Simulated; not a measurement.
# W, PBE: a self-consistent calculation at fixed positions

Program: an electronic-structure code (development build), plane waves with its own PAW datasets. The cell is a known structure type with other elements put in, then strained and with its atoms displaced. It was generated, and needn't be a real material.

## Input

Lengths are in Å, energies in eV and positions fractional. Keys for the starting density, mixing and convergence are left out.

```yaml
crystal:
  lattice:
    - [0.001422, 2.062971, 2.113818]
    - [2.026181, 0.011607, 2.103633]
    - [2.022406, 2.04901, 0.015382]
  atoms:
    - { symbol: W, position: [0.955471, 0.023419, 0.05862] }
kpoints:
  mp_grid: { grid: [7, 7, 7], shift: [0.0, 0.0, 0.0] }
magnetization:
  spin_polarized: false
scf:
  occupations: { method: fermi_dirac }
  lower_state_search: "off"
hamiltonian:
  pseudopotentials: { kind: paw }
  xc: pbe
basis:
  ecutwfc: 420
```

## Result

- Free energy: -10384.3106 eV per cell, -10384.3106 eV per atom (its zero depends on the PAW datasets)
- Energy extrapolated to zero smearing: -10384.2871 eV per cell
- Valence electrons: 14
- k-points at the start of the run: 172
- Spin: not polarised

Electrons near each atom are the smooth valence density's integral over a sphere (radii in Å: W 1.40). The spheres may overlap, only waves up to 11 Å⁻¹ are summed, and the values aren't ionic charges.

| Atom | Electrons |
|---|---|
| W 1 | 12.42 |

Long-wave Fourier components of the smooth valence density, as its integral over the cell times exp(-iG·r), in electrons:

| h k l | d, Å | Re | Im |
|---|---|---|---|
| 1 1 1 | 2.386 | 5.17 | -1.24 |
| 1 0 0 | 2.384 | 5.10 | 1.47 |
| 0 1 0 | 2.369 | 5.19 | -0.77 |
| 0 0 1 | 2.363 | 4.87 | -1.88 |
| 1 1 0 | 2.101 | 4.20 | 0.56 |
| 1 0 1 | 2.050 | 4.00 | -0.35 |
| 0 1 1 | 2.024 | 3.40 | -1.93 |
| 2 1 1 | 1.476 | 1.77 | 0.08 |
| 1 2 1 | 1.459 | 1.60 | -0.65 |
| 0 1 -1 | 1.458 | 1.67 | 0.38 |
| 1 0 -1 | 1.456 | 1.36 | 1.03 |
| 1 -1 0 | 1.441 | 1.53 | 0.69 |
| 1 1 2 | 1.439 | 1.38 | -0.95 |
| 2 2 1 | 1.265 | 0.84 | -0.09 |

This state isn't known to be the ground state.
